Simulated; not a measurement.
# C4Ce6, a composed functional: a self-consistent calculation at fixed positions

Program: an electronic-structure code (development build), plane waves with its own PAW datasets. The cell is a known structure type with other elements put in, at an estimated volume. It was generated, and needn't be a real material.

## Input

Lengths are in Å, energies in eV and positions fractional. Keys for the starting density, mixing and convergence are left out.

```yaml
crystal:
  lattice:
    - [3.277673, 5.677093, 0.0]
    - [-3.277673, 5.677093, 0.0]
    - [0.0, -3.784729, 5.987158]
  atoms:
    - { symbol: C, position: [0.34766, 0.34766, 0.04298] }
    - { symbol: C, position: [0.15234, 0.15234, 0.45702] }
    - { symbol: C, position: [0.65234, 0.65234, 0.95702] }
    - { symbol: C, position: [0.84766, 0.84766, 0.54298] }
    - { symbol: Ce, position: [0.5551, 0.9449, 0.75] }
    - { symbol: Ce, position: [0.25, 0.5551, 0.75] }
    - { symbol: Ce, position: [0.9449, 0.25, 0.75] }
    - { symbol: Ce, position: [0.4449, 0.0551, 0.25] }
    - { symbol: Ce, position: [0.75, 0.4449, 0.25] }
    - { symbol: Ce, position: [0.0551, 0.75, 0.25] }
kpoints:
  mp_grid: { grid: [4, 4, 3], shift: [0.5, 0.5, 0.0] }
magnetization:
  spin_polarized: false
scf:
  occupations: { method: fermi_dirac }
  lower_state_search: standard
hamiltonian:
  pseudopotentials: { kind: paw }
  xc: { exchange: r2scan, correlation: pbesol }
basis:
  ecutwfc: 500
```

## Result

- Free energy: -40611.3934 eV per cell, -4061.1393 eV per atom (its zero depends on the PAW datasets)
- Energy extrapolated to zero smearing: -40610.9956 eV per cell
- Valence electrons: 88
- k-points at the start of the run: 16
- Spin: not polarised

Electrons near each atom are the smooth valence density's integral over a sphere (radii in Å: C 1.06, Ce 1.40). The spheres may overlap, only waves up to 11 Å⁻¹ are summed, and the values aren't ionic charges.

| Atom | Electrons |
|---|---|
| C 1 | 3.64 |
| C 2 | 3.64 |
| C 3 | 3.64 |
| C 4 | 3.64 |
| Ce 5 | 9.35 |
| Ce 6 | 9.35 |
| Ce 7 | 9.35 |
| Ce 8 | 9.35 |
| Ce 9 | 9.35 |
| Ce 10 | 9.35 |

Long-wave Fourier components of the smooth valence density, as its integral over the cell times exp(-iG·r), in electrons:

| h k l | d, Å | Re | Im |
|---|---|---|---|
| 1 0 -1 | 4.799 | -9.77 | 0.00 |
| 0 1 -1 | 4.799 | -9.77 | 0.00 |
| 1 1 0 | 4.799 | -9.77 | 0.00 |
| 1 0 1 | 3.522 | -5.34 | 0.00 |
| 1 1 -2 | 3.522 | -5.34 | 0.00 |
| 0 1 1 | 3.522 | -5.34 | 0.00 |
| 1 -1 0 | 3.278 | -3.94 | 0.00 |
| 2 1 -1 | 3.278 | -3.94 | 0.00 |
| 1 2 -1 | 3.278 | -3.94 | 0.00 |
| 0 0 2 | 2.994 | -18.5 | 0.00 |
| 1 -1 1 | 2.875 | -21.3 | 0.00 |
| 1 -1 -1 | 2.875 | 21.3 | 0.00 |
| 2 1 0 | 2.875 | 21.3 | 0.00 |
| 2 1 -2 | 2.875 | -21.3 | 0.00 |

This state isn't known to be the ground state.
